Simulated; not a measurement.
# WBa2ZnO6, PBEsol: a self-consistent calculation at fixed positions

Program: an electronic-structure code (development build), plane waves with its own PAW datasets. The cell is a slab in vacuum. It was generated, and needn't be a real material.

## Input

Lengths are in Å, energies in eV and positions fractional. Keys for the starting density, mixing and convergence are left out.

```yaml
crystal:
  lattice:
    - [8.30221, 0.0, 0.0]
    - [0.01423, 5.881291, 0.0]
    - [0.0, 0.0, 18.6414307]
  atoms:
    - { symbol: W, position: [0.110375, 0.12806, 0.45582232] }
    - { symbol: Ba, position: [0.367026, 0.639674, 0.45699087] }
    - { symbol: Ba, position: [0.859554, 0.602887, 0.46491945] }
    - { symbol: Zn, position: [0.609774, 0.118819, 0.45607641] }
    - { symbol: O, position: [0.117988, 0.320112, 0.52571092] }
    - { symbol: O, position: [0.32471, 0.109464, 0.45505579] }
    - { symbol: O, position: [0.609445, 0.376922, 0.53875536] }
    - { symbol: O, position: [0.885867, 0.102462, 0.4581672] }
    - { symbol: O, position: [0.613869, 0.834945, 0.54494421] }
    - { symbol: O, position: [0.124916, 0.884303, 0.53498712] }
kpoints:
  mp_grid: { grid: [2, 3, 1], shift: [0.5, 0.0, 0.0] }
magnetization:
  spin_polarized: false
scf:
  occupations: { method: fermi_dirac }
hamiltonian:
  pseudopotentials: { kind: paw }
  xc: pbesol
basis:
  ecutwfc: 420
```

## Result

- Free energy: -28622.4682 eV per cell, -2862.2468 eV per atom (its zero depends on the PAW datasets)
- Energy extrapolated to zero smearing: -28622.3766 eV per cell
- Valence electrons: 82
- k-points at the start of the run: 3
- Spin: not polarised

Electrons near each atom are the smooth valence density's integral over a sphere (radii in Å: W 1.40, Ba 1.40, Zn 1.40, O 0.95). The spheres may overlap, only waves up to 11 Å⁻¹ are summed, and the values aren't ionic charges.

| Atom | Electrons |
|---|---|
| W 1 | 13.67 |
| Ba 2 | 7.32 |
| Ba 3 | 7.32 |
| Zn 4 | 10.95 |
| O 5 | 5.70 |
| O 6 | 5.71 |
| O 7 | 5.32 |
| O 8 | 5.63 |
| O 9 | 5.28 |
| O 10 | 5.44 |

Long-wave Fourier components of the smooth valence density, as its integral over the cell times exp(-iG·r), in electrons:

| h k l | d, Å | Re | Im |
|---|---|---|---|
| 0 0 1 | 18.641 | -78.0 | -9.05 |
| 0 0 2 | 9.321 | 67.1 | 16.2 |
| 1 0 0 | 8.302 | 1.79 | -2.36 |
| 1 0 1 | 7.584 | -3.22 | 1.04 |
| 1 0 -1 | 7.584 | -0.44 | 3.38 |
| 0 0 3 | 6.214 | -51.4 | -20.2 |
| 1 0 2 | 6.199 | 4.33 | 0.18 |
| 1 0 -2 | 6.199 | -0.39 | -3.87 |
| 0 1 0 | 5.881 | 15.2 | -13.2 |
| 0 1 1 | 5.609 | -18.7 | 8.81 |
| 0 1 -1 | 5.609 | -10.2 | 16.6 |
| 1 0 3 | 4.975 | -4.93 | -0.96 |
| 1 0 -3 | 4.975 | 0.40 | 3.86 |
| 0 1 2 | 4.974 | 20.2 | -3.87 |

This state isn't known to be the ground state.
